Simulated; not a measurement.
# Rb2Br5W, a composed functional: a self-consistent calculation at fixed positions

Program: an electronic-structure code (development build), plane waves with its own PAW datasets. The cell is a crystal's, with a point defect. It was generated, and needn't be a real material.

## Input

Lengths are in Å, energies in eV and positions fractional. Keys for the starting density, mixing and convergence are left out.

```yaml
crystal:
  lattice:
    - [-0.050974, 5.122985, 5.102565]
    - [5.279063, -0.214363, 5.265954]
    - [4.987722, 4.995033, 0.076979]
  atoms:
    - { symbol: Rb, position: [0.249794, 0.272918, 0.243303] }
    - { symbol: Rb, position: [0.751932, 0.697014, 0.747532] }
    - { symbol: Br, position: [0.728337, 0.275247, 0.218239] }
    - { symbol: Br, position: [0.229823, 0.780562, 0.209267] }
    - { symbol: Br, position: [0.781928, 0.219093, 0.782496] }
    - { symbol: Br, position: [0.201565, 0.294406, 0.754501] }
    - { symbol: Br, position: [0.776014, 0.78601, 0.193052] }
    - { symbol: W, position: [0.020276, 0.974913, 0.981101] }
kpoints:
  mp_grid: { grid: [3, 3, 3], shift: [0.5, 0.5, 0.0] }
magnetization:
  spin_polarized: false
scf:
  occupations: { method: fermi_dirac }
  lower_state_search: "off"
hamiltonian:
  pseudopotentials: { kind: paw }
  xc:
    exchange: { pbe: { weight: 1.0, kappa: 0.498, mu: 0.242 } }
    correlation: lyp
basis:
  ecutwfc: 420
```

## Result

- Free energy: -30866.8290 eV per cell, -3858.3536 eV per atom (its zero depends on the PAW datasets)
- Energy extrapolated to zero smearing: -30866.6360 eV per cell
- Valence electrons: 67
- k-points at the start of the run: 14
- Spin: not polarised

Electrons near each atom are the smooth valence density's integral over a sphere (radii in Å: Rb 1.40, Br 1.40, W 1.40). The spheres may overlap, only waves up to 11 Å⁻¹ are summed, and the values aren't ionic charges.

| Atom | Electrons |
|---|---|
| Rb 1 | 7.43 |
| Rb 2 | 7.45 |
| Br 3 | 6.08 |
| Br 4 | 6.30 |
| Br 5 | 6.32 |
| Br 6 | 6.12 |
| Br 7 | 6.34 |
| W 8 | 12.78 |

Long-wave Fourier components of the smooth valence density, as its integral over the cell times exp(-iG·r), in electrons:

| h k l | d, Å | Re | Im |
|---|---|---|---|
| 0 1 0 | 6.211 | 9.17 | -4.31 |
| 1 0 0 | 5.955 | 15.2 | 4.25 |
| 1 1 1 | 5.878 | 17.7 | -3.63 |
| 0 0 1 | 5.761 | 17.2 | -3.58 |
| 1 0 1 | 5.157 | 3.38 | 3.88 |
| 0 1 1 | 5.146 | 13.0 | 0.64 |
| 1 1 0 | 5.141 | 3.75 | 0.55 |
| 1 -1 0 | 3.769 | 14.8 | -2.05 |
| 1 2 1 | 3.724 | 14.0 | 6.77 |
| 0 1 -1 | 3.668 | 8.39 | 2.93 |
| 2 1 1 | 3.615 | 7.83 | 2.46 |
| 1 0 -1 | 3.557 | 15.2 | -2.00 |
| 1 1 2 | 3.529 | 14.9 | 3.23 |
| 0 2 1 | 3.207 | 11.0 | 8.00 |

This state isn't known to be the ground state.
